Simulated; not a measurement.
# BiAgCs2Ge6, PBE: a self-consistent calculation at fixed positions

Program: an electronic-structure code (development build), plane waves with its own PAW datasets. The cell is a known structure type with other elements put in, then strained and with its atoms displaced. It was generated, and needn't be a real material.

## Input

Lengths are in Å, energies in eV and positions fractional. Keys for the starting density, mixing and convergence are left out.

```yaml
crystal:
  lattice:
    - [-0.038102, 5.071772, 5.093988]
    - [5.031329, -0.004013, 5.059899]
    - [5.076679, 5.083033, -0.049362]
  atoms:
    - { symbol: Bi, position: [0.007725, 0.005422, 0.989396] }
    - { symbol: Ag, position: [0.500089, 0.509034, 0.499053] }
    - { symbol: Cs, position: [0.245069, 0.252966, 0.248942] }
    - { symbol: Cs, position: [0.752942, 0.742662, 0.758997] }
    - { symbol: Ge, position: [0.260714, 0.740219, 0.247376] }
    - { symbol: Ge, position: [0.246708, 0.748596, 0.756899] }
    - { symbol: Ge, position: [0.749064, 0.249402, 0.758775] }
    - { symbol: Ge, position: [0.746615, 0.247087, 0.260571] }
    - { symbol: Ge, position: [0.246435, 0.260471, 0.749438] }
    - { symbol: Ge, position: [0.751463, 0.751858, 0.245568] }
kpoints:
  mp_grid: { grid: [3, 3, 3], shift: [0.0, 0.0, 0.0] }
magnetization:
  spin_polarized: false
scf:
  occupations: { method: gaussian, width: 0.0887 }
  lower_state_search: "off"
hamiltonian:
  pseudopotentials: { kind: paw }
  xc: pbe
basis:
  ecutwfc: 420
```

## Result

- Free energy: -57089.8008 eV per cell, -5708.9801 eV per atom (its zero depends on the PAW datasets)
- Energy extrapolated to zero smearing: -57089.7743 eV per cell
- Valence electrons: 136
- k-points at the start of the run: 14
- Spin: not polarised

Electrons near each atom are the smooth valence density's integral over a sphere (radii in Å: Bi 1.40, Ag 1.40, Cs 1.40, Ge 1.40). The spheres may overlap, only waves up to 11 Å⁻¹ are summed, and the values aren't ionic charges.

| Atom | Electrons |
|---|---|
| Bi 1 | 13.29 |
| Ag 2 | 18.39 |
| Cs 3 | 6.72 |
| Cs 4 | 6.71 |
| Ge 5 | 12.76 |
| Ge 6 | 12.82 |
| Ge 7 | 12.80 |
| Ge 8 | 12.73 |
| Ge 9 | 12.78 |
| Ge 10 | 12.74 |

Long-wave Fourier components of the smooth valence density, as its integral over the cell times exp(-iG·r), in electrons:

| h k l | d, Å | Re | Im |
|---|---|---|---|
| 0 0 1 | 5.912 | -3.22 | 0.72 |
| 1 0 0 | 5.894 | -4.74 | -0.56 |
| 0 1 0 | 5.842 | -6.20 | 0.54 |
| 1 1 1 | 5.836 | -4.86 | 0.67 |
| 1 1 0 | 5.101 | 39.9 | -0.46 |
| 1 0 1 | 5.079 | 40.0 | 1.44 |
| 0 1 1 | 5.072 | 39.8 | 0.44 |
| 1 0 -1 | 3.627 | 10.5 | -2.58 |
| 0 1 -1 | 3.605 | 10.3 | -0.01 |
| 2 1 1 | 3.594 | 10.3 | -0.08 |
| 1 1 2 | 3.592 | 10.4 | 1.95 |
| 1 -1 0 | 3.587 | 10.3 | 2.74 |
| 1 2 1 | 3.568 | 10.2 | -0.28 |
| 1 1 -1 | 3.090 | -4.55 | -0.42 |

This state isn't known to be the ground state.
